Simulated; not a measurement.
# S6B2In2, BLYP: a self-consistent calculation at fixed positions

Program: an electronic-structure code (development build), plane waves with its own PAW datasets. The cell is a known structure type with other elements put in, at an estimated volume. It was generated, and needn't be a real material.

## Input

Lengths are in Å, energies in eV and positions fractional. Keys for the starting density, mixing and convergence are left out.

```yaml
crystal:
  lattice:
    - [-2.707994, 0.0, 6.11671]
    - [5.866493, 0.0, 0.0]
    - [1.579249, 5.760222, 3.058355]
  atoms:
    - { symbol: S, position: [0.07831, 0.09689, 0.86722] }
    - { symbol: S, position: [0.94553, 0.46411, 0.13278] }
    - { symbol: B, position: [0.7241, 0.8051, 0.0478] }
    - { symbol: B, position: [0.7719, 0.3529, 0.9522] }
    - { symbol: S, position: [0.51661, 0.96001, 0.10538] }
    - { symbol: S, position: [0.62199, 0.56539, 0.89462] }
    - { symbol: S, position: [0.69343, 0.57983, 0.33474] }
    - { symbol: S, position: [0.02817, 0.41457, 0.66526] }
    - { symbol: In, position: [0.11348, 0.0855, 0.35108] }
    - { symbol: In, position: [0.46456, 0.93658, 0.64892] }
kpoints:
  mp_grid: { grid: [4, 4, 3], shift: [0.5, 0.5, 0.5] }
magnetization:
  spin_polarized: false
scf:
  occupations: { method: fermi_dirac }
  lower_state_search: "off"
hamiltonian:
  pseudopotentials: { kind: paw }
  xc: blyp
basis:
  ecutwfc: 420
```

## Result

- Free energy: -16982.7092 eV per cell, -1698.2709 eV per atom (its zero depends on the PAW datasets)
- Energy extrapolated to zero smearing: -16982.7085 eV per cell
- Valence electrons: 68
- k-points at the start of the run: 24
- Spin: not polarised

Electrons near each atom are the smooth valence density's integral over a sphere (radii in Å: S 1.32, B 1.15, In 1.40). The spheres may overlap, only waves up to 11 Å⁻¹ are summed, and the values aren't ionic charges.

| Atom | Electrons |
|---|---|
| S 1 | 5.35 |
| S 2 | 5.35 |
| B 3 | 3.12 |
| B 4 | 3.12 |
| S 5 | 5.53 |
| S 6 | 5.53 |
| S 7 | 5.36 |
| S 8 | 5.36 |
| In 9 | 11.27 |
| In 10 | 11.27 |

Long-wave Fourier components of the smooth valence density, as its integral over the cell times exp(-iG·r), in electrons:

| h k l | d, Å | Re | Im |
|---|---|---|---|
| 0 0 1 | 5.760 | 0.77 | 0.00 |
| 1 0 0 | 5.402 | 0.95 | 1.82 |
| 1 0 1 | 5.402 | 0.95 | 1.82 |
| 0 1 0 | 4.863 | 9.64 | -1.69 |
| 0 1 1 | 4.863 | -9.64 | 1.69 |
| 1 -1 1 | 3.865 | -5.11 | -10.4 |
| 1 -1 -1 | 3.865 | 5.11 | 10.4 |
| 1 0 2 | 3.252 | -1.08 | 14.7 |
| 1 0 -1 | 3.252 | -1.08 | 14.7 |
| 2 -1 0 | 3.165 | 13.1 | -2.00 |
| 2 -1 1 | 3.165 | -13.1 | 2.00 |
| 0 1 2 | 3.123 | 4.16 | -0.36 |
| 0 1 -1 | 3.123 | -4.16 | 0.36 |
| 2 0 1 | 3.058 | -8.38 | 7.34 |

This state isn't known to be the ground state.
